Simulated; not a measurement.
# As2LiZn2, HSE06 with spin-orbit coupling: a self-consistent calculation at fixed positions

Program: an electronic-structure code (development build), plane waves with its own PAW datasets. The cell is a known structure type with other elements put in, at an estimated volume. It was generated, and needn't be a real material.

## Input

Lengths are in Å, energies in eV and positions fractional. Keys for the starting density, mixing and convergence are left out.

```yaml
crystal:
  lattice:
    - [3.991235, 0.0, 0.0]
    - [-1.995617, 3.456513, 0.0]
    - [0.0, 0.0, 6.722382]
  atoms:
    - { symbol: As, position: [0.3333, 0.6667, 0.2583] }
    - { symbol: As, position: [0.6667, 0.3333, 0.7417] }
    - { symbol: Li, position: [0.0, 0.0, 0.0] }
    - { symbol: Zn, position: [0.3333, 0.6667, 0.6303] }
    - { symbol: Zn, position: [0.6667, 0.3333, 0.3697] }
kpoints:
  mp_grid: { grid: [3, 3, 2], shift: [0, 0, 0] }
magnetization:
  noncollinear: true
  spin_orbit: true
scf:
  occupations: { method: methfessel_paxton, width: 0.0385 }
hamiltonian:
  pseudopotentials: { kind: paw_fr }
  xc: hse06
basis:
  ecutwfc: 420
```

## Result

The hybrid ran on the mesh above. Its free energy and density were then corrected to a 5×5×3 mesh, by adding the change that a PBE run showed between the two meshes.

- Free energy: -16556.0985 eV per cell, -3311.2197 eV per atom (its zero depends on the PAW datasets)
- Valence electrons: 57
- k-points at the start of the run: 8
- Spin: spinor wavefunctions, with every site's spin moment under 0.01 μB

Electrons near each atom are the smooth valence density's integral over a sphere (radii in Å: As 1.40, Li 1.40, Zn 1.40). The spheres may overlap, only waves up to 11 Å⁻¹ are summed, and the values aren't ionic charges.

| Atom | Electrons |
|---|---|
| As 1 | 14.21 |
| As 2 | 14.21 |
| Li 3 | 2.45 |
| Zn 4 | 11.46 |
| Zn 5 | 11.46 |

Long-wave Fourier components of the smooth valence density, as its integral over the cell times exp(-iG·r), in electrons:

| h k l | d, Å | Re | Im |
|---|---|---|---|
| 0 0 1 | 6.722 | -13.9 | 0.00 |
| 1 0 0 | 3.457 | -18.1 | 0.00 |
| 0 1 0 | 3.457 | -18.1 | 0.00 |
| 1 -1 0 | 3.457 | -18.1 | 0.00 |
| 0 0 2 | 3.361 | -20.7 | 0.00 |
| 1 0 1 | 3.074 | 1.29 | 0.00 |
| 1 0 -1 | 3.074 | 15.1 | 0.00 |
| 0 1 1 | 3.074 | 15.1 | 0.00 |
| 0 1 -1 | 3.074 | 1.29 | 0.00 |
| 1 -1 1 | 3.074 | 15.1 | 0.00 |
| 1 -1 -1 | 3.074 | 1.27 | 0.00 |
| 0 1 2 | 2.410 | 21.7 | 0.00 |
| 0 1 -2 | 2.410 | -0.64 | 0.00 |
| 1 0 2 | 2.410 | -0.64 | 0.00 |

This state isn't known to be the ground state.
